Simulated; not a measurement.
# Mn2P2Rb2, PBE: a self-consistent calculation at fixed positions

Program: an electronic-structure code (development build), plane waves with its own PAW datasets. The cell is strained, with displaced atoms. It was generated, and needn't be a real material.

## Input

Lengths are in Å, energies in eV and positions fractional. Keys for the starting density, mixing and convergence are left out.

```yaml
crystal:
  lattice:
    - [4.275317, -0.054208, -0.180292]
    - [-0.054208, 4.242739, 0.068055]
    - [-0.336198, 0.126905, 7.714558]
  atoms:
    - { symbol: Mn, position: [0.00788, 0.018889, 0.99693] }
    - { symbol: Mn, position: [0.511324, 0.519151, 0.998966] }
    - { symbol: P, position: [0.985724, 0.511608, 0.16892] }
    - { symbol: P, position: [0.514374, 0.983245, 0.835545] }
    - { symbol: Rb, position: [0.04381, 0.500763, 0.683158] }
    - { symbol: Rb, position: [0.54498, 0.982916, 0.385564] }
kpoints:
  mp_grid: { grid: [4, 4, 3], shift: [0.5, 0.0, 0.5] }
magnetization:
  spin_polarized: false
scf:
  occupations: { method: fermi_dirac }
  lower_state_search: "off"
hamiltonian:
  pseudopotentials: { kind: paw }
  xc: pbe
basis:
  ecutwfc: 420
```

## Result

- Free energy: -15843.5398 eV per cell, -2640.5900 eV per atom (its zero depends on the PAW datasets)
- Energy extrapolated to zero smearing: -15843.3926 eV per cell
- Valence electrons: 58
- k-points at the start of the run: 24
- Spin: not polarised

Electrons near each atom are the smooth valence density's integral over a sphere (radii in Å: Mn 1.40, P 1.39, Rb 1.40). The spheres may overlap, only waves up to 11 Å⁻¹ are summed, and the values aren't ionic charges.

| Atom | Electrons |
|---|---|
| Mn 1 | 14.40 |
| Mn 2 | 14.48 |
| P 3 | 4.52 |
| P 4 | 4.65 |
| Rb 5 | 7.56 |
| Rb 6 | 7.49 |

Long-wave Fourier components of the smooth valence density, as the integral over the cell of the density times exp(-iG·r), in electrons:

| h k l | d, Å | Re | Im |
|---|---|---|---|
| 0 0 1 | 7.691 | 23.6 | 2.29 |
| 1 0 0 | 4.263 | 0.02 | 0.88 |
| 0 1 0 | 4.240 | -0.03 | 1.24 |
| 1 0 -1 | 3.870 | -0.63 | -3.54 |
| 0 0 2 | 3.845 | 17.7 | 2.02 |
| 0 1 1 | 3.763 | -1.44 | -3.67 |
| 0 1 -1 | 3.666 | -1.99 | 3.31 |
| 1 0 1 | 3.601 | 3.82 | 3.46 |
| 1 -1 0 | 3.042 | 9.22 | 4.06 |
| 1 0 -2 | 2.984 | -1.25 | 10.6 |
| 1 1 0 | 2.972 | 8.75 | -1.95 |
| 1 -1 -1 | 2.912 | 23.7 | 0.46 |
| 0 1 2 | 2.893 | 2.77 | 9.80 |
| 1 1 -1 | 2.808 | 23.0 | -3.96 |

This state isn't known to be the ground state. Spin polarisation was switched off, and a magnetic state may lie much lower.
